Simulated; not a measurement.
# O2Cs2Cu2, PBE: a self-consistent calculation at fixed positions

Program: an electronic-structure code (development build), plane waves with its own PAW datasets. The cell is strained, with displaced atoms. It was generated, and needn't be a real material.

## Input

Lengths are in Å, energies in eV and positions fractional. Keys for the starting density, mixing and convergence are left out.

```yaml
crystal:
  lattice:
    - [-4.99539, -0.104849, -0.050308]
    - [0.058349, -0.013989, 5.822834]
    - [0.134703, 5.021588, 2.899278]
  atoms:
    - { symbol: O, position: [0.728319, 0.141681, 0.720856] }
    - { symbol: O, position: [0.270158, 0.854157, 0.291053] }
    - { symbol: Cs, position: [0.763698, 0.668877, 0.665871] }
    - { symbol: Cs, position: [0.239151, 0.329782, 0.348959] }
    - { symbol: Cu, position: [0.977111, 0.99666, 0.989034], spin: 1, spin_axis: [-0.77459, -0.18191, 0.60574] }
    - { symbol: Cu, position: [0.458353, 0.013855, 0.991185], spin: 1, spin_axis: [-0.48852, 0.85961, 0.14976] }
kpoints:
  mp_grid: { grid: [4, 4, 4], shift: [0.0, 0.0, 0.5] }
magnetization:
  noncollinear: true
  spin_orbit: false
scf:
  occupations: { method: fermi_dirac }
hamiltonian:
  pseudopotentials: { kind: paw }
  xc: pbe
basis:
  ecutwfc: 420
```

## Result

- Free energy: -25727.0007 eV per cell, -4287.8335 eV per atom (its zero depends on the PAW datasets)
- Energy extrapolated to zero smearing: -25727.0003 eV per cell
- Valence electrons: 68
- k-points at the start of the run: 32
- Spin: spinor wavefunctions, with every site's spin moment under 0.01 μB

Electrons near each atom are the smooth valence density's integral over a sphere (radii in Å: O 0.95, Cs 1.40, Cu 1.40). The spheres may overlap, only waves up to 11 Å⁻¹ are summed, and the values aren't ionic charges.

| Atom | Electrons |
|---|---|
| O 1 | 5.63 |
| O 2 | 5.59 |
| Cs 3 | 6.72 |
| Cs 4 | 6.71 |
| Cu 5 | 18.92 |
| Cu 6 | 19.01 |

Long-wave Fourier components of the smooth valence density, as the integral over the cell of the density times exp(-iG·r), in electrons:

| h k l | d, Å | Re | Im |
|---|---|---|---|
| 0 1 0 | 5.050 | 35.4 | -1.06 |
| 0 1 1 | 5.026 | 35.7 | 1.05 |
| 0 0 1 | 5.025 | 25.2 | 2.51 |
| 1 0 0 | 4.991 | -0.15 | -2.02 |
| 1 0 -1 | 3.618 | 16.9 | -1.39 |
| 1 -1 -1 | 3.612 | -0.04 | -3.75 |
| 1 1 0 | 3.556 | -0.39 | -0.01 |
| 1 -1 0 | 3.543 | -1.02 | -3.44 |
| 1 1 1 | 3.475 | -1.82 | -0.12 |
| 1 0 1 | 3.469 | -15.7 | -0.87 |
| 0 2 1 | 2.911 | 42.7 | -0.42 |
| 0 1 -1 | 2.911 | 26.1 | -2.85 |
| 0 1 2 | 2.897 | 26.0 | 2.62 |
| 1 -1 -2 | 2.558 | 5.22 | -3.06 |

This state isn't known to be the ground state.
